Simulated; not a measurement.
# Ce2Cd2Tl2Os6, a composed functional: a self-consistent calculation at fixed positions

Program: an electronic-structure code (development build), plane waves with its own PAW datasets. The cell is a known structure type with other elements put in, then strained and with its atoms displaced. It was generated, and needn't be a real material.

## Input

Lengths are in Å, energies in eV and positions fractional. Keys for the starting density, mixing and convergence are left out.

```yaml
crystal:
  lattice:
    - [3.905076, 0.011184, 0.023508]
    - [1.932457, -7.177981, -0.018968]
    - [-0.061196, -0.044544, -10.162485]
  atoms:
    - { symbol: Ce, position: [0.991655, 0.00014, 0.001123] }
    - { symbol: Ce, position: [0.998996, 0.001615, 0.497357] }
    - { symbol: Cd, position: [0.458407, 0.075305, 0.751619] }
    - { symbol: Cd, position: [0.530298, 0.920917, 0.24874] }
    - { symbol: Tl, position: [0.761205, 0.510789, 0.747829] }
    - { symbol: Tl, position: [0.258508, 0.486998, 0.253164] }
    - { symbol: Os, position: [0.050136, 0.882507, 0.75305] }
    - { symbol: Os, position: [0.945507, 0.112936, 0.250415] }
    - { symbol: Os, position: [0.366385, 0.245672, 0.946628] }
    - { symbol: Os, position: [0.629094, 0.749833, 0.444036] }
    - { symbol: Os, position: [0.622593, 0.750524, 0.049349] }
    - { symbol: Os, position: [0.37062, 0.249328, 0.552547] }
kpoints:
  mp_grid: { grid: [5, 3, 2], shift: [0.0, 0.0, 0.5] }
magnetization:
  spin_polarized: false
scf:
  occupations: { method: fermi_dirac, width: 0.0998 }
  lower_state_search: standard
hamiltonian:
  pseudopotentials: { kind: paw }
  xc: { exchange: r2scan, correlation: pbesol }
basis:
  ecutwfc: 500
```

## Result

- Free energy: -121137.8131 eV per cell, -10094.8178 eV per atom (its zero depends on the PAW datasets)
- Energy extrapolated to zero smearing: -121137.4688 eV per cell
- Valence electrons: 186
- k-points at the start of the run: 15
- Spin: not polarised

Electrons near each atom are the smooth valence density's integral over a sphere (radii in Å: Ce 1.40, Cd 1.40, Tl 1.40, Os 1.40). The spheres may overlap, only waves up to 11 Å⁻¹ are summed, and the values aren't ionic charges.

| Atom | Electrons |
|---|---|
| Ce 1 | 9.94 |
| Ce 2 | 9.89 |
| Cd 3 | 19.67 |
| Cd 4 | 19.69 |
| Tl 5 | 11.11 |
| Tl 6 | 11.11 |
| Os 7 | 15.01 |
| Os 8 | 15.07 |
| Os 9 | 14.84 |
| Os 10 | 14.82 |
| Os 11 | 14.80 |
| Os 12 | 14.80 |

Long-wave Fourier components of the smooth valence density, as its integral over the cell times exp(-iG·r), in electrons:

| h k l | d, Å | Re | Im |
|---|---|---|---|
| 0 0 1 | 10.162 | 0.37 | -0.20 |
| 0 1 0 | 7.183 | 52.0 | 0.43 |
| 0 1 1 | 5.890 | 15.9 | 0.33 |
| 0 1 -1 | 5.842 | -13.5 | 0.65 |
| 0 0 2 | 5.081 | -22.7 | 1.90 |
| 0 1 2 | 4.165 | -13.8 | 0.13 |
| 0 1 -2 | 4.131 | -12.6 | -1.11 |
| 1 0 0 | 3.773 | -26.4 | -0.96 |
| 1 1 0 | 3.763 | -29.9 | -1.26 |
| 0 2 0 | 3.592 | 5.03 | -0.06 |
| 1 0 -1 | 3.554 | -7.63 | -1.45 |
| 1 1 -1 | 3.539 | 8.87 | 1.51 |
| 1 0 1 | 3.522 | 7.05 | 1.20 |
| 1 1 1 | 3.518 | -9.34 | -2.25 |

This state isn't known to be the ground state.
